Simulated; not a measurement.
# P4Sb8, LDA: a self-consistent calculation at fixed positions

Program: an electronic-structure code (development build), plane waves with its own PAW datasets. The cell is a known structure type with other elements put in, at an estimated volume. It was generated, and needn't be a real material.

## Input

Lengths are in Å, energies in eV and positions fractional. Keys for the starting density, mixing and convergence are left out.

```yaml
crystal:
  lattice:
    - [11.918545, 0.0, 0.0]
    - [0.0, 6.576568, 0.0]
    - [0.0, 0.0, 3.488905]
  atoms:
    - { symbol: P, position: [0.11, 0.395, 0.25] }
    - { symbol: P, position: [0.89, 0.605, 0.75] }
    - { symbol: P, position: [0.61, 0.105, 0.75] }
    - { symbol: P, position: [0.39, 0.895, 0.25] }
    - { symbol: Sb, position: [0.0655, 0.8295, 0.25] }
    - { symbol: Sb, position: [0.9345, 0.1705, 0.75] }
    - { symbol: Sb, position: [0.5655, 0.6705, 0.75] }
    - { symbol: Sb, position: [0.4345, 0.3295, 0.25] }
    - { symbol: Sb, position: [0.715, 0.352, 0.25] }
    - { symbol: Sb, position: [0.285, 0.648, 0.75] }
    - { symbol: Sb, position: [0.215, 0.148, 0.75] }
    - { symbol: Sb, position: [0.785, 0.852, 0.25] }
kpoints:
  mp_grid: { grid: [2, 3, 5], shift: [0.5, 0.5, 0.0] }
magnetization:
  spin_polarized: false
scf:
  occupations: { method: fermi_dirac }
  lower_state_search: "off"
hamiltonian:
  pseudopotentials: { kind: paw }
  xc: lda
basis:
  ecutwfc: 420
```

## Result

- Free energy: -53586.0369 eV per cell, -4465.5031 eV per atom (its zero depends on the PAW datasets)
- Energy extrapolated to zero smearing: -53585.9133 eV per cell
- Valence electrons: 140
- k-points at the start of the run: 6
- Spin: not polarised

Electrons near each atom are the smooth valence density's integral over a sphere (radii in Å: P 1.39, Sb 1.40). The spheres may overlap, only waves up to 11 Å⁻¹ are summed, and the values aren't ionic charges.

| Atom | Electrons |
|---|---|
| P 1 | 4.26 |
| P 2 | 4.26 |
| P 3 | 4.26 |
| P 4 | 4.26 |
| Sb 5 | 12.98 |
| Sb 6 | 12.98 |
| Sb 7 | 12.98 |
| Sb 8 | 12.98 |
| Sb 9 | 13.06 |
| Sb 10 | 13.06 |
| Sb 11 | 13.06 |
| Sb 12 | 13.06 |

Long-wave Fourier components of the smooth valence density, as its integral over the cell times exp(-iG·r), in electrons:

| h k l | d, Å | Re | Im |
|---|---|---|---|
| 2 0 0 | 5.959 | -8.59 | 0.00 |
| 1 1 0 | 5.758 | 19.5 | 0.00 |
| 1 -1 0 | 5.758 | 19.5 | 0.00 |
| 2 1 0 | 4.416 | 6.21 | 0.00 |
| 2 -1 0 | 4.416 | -6.21 | 0.00 |
| 3 1 0 | 3.401 | -4.73 | 0.00 |
| 3 -1 0 | 3.401 | -4.73 | 0.00 |
| 1 0 1 | 3.348 | 16.7 | 0.00 |
| 1 0 -1 | 3.348 | -16.7 | 0.00 |
| 0 2 0 | 3.288 | -29.3 | 0.00 |
| 1 2 0 | 3.170 | -17.3 | 0.00 |
| 1 -2 0 | 3.170 | 17.3 | 0.00 |
| 1 1 1 | 2.984 | 31.2 | 0.00 |
| 1 1 -1 | 2.984 | -31.2 | 0.00 |

This state isn't known to be the ground state.
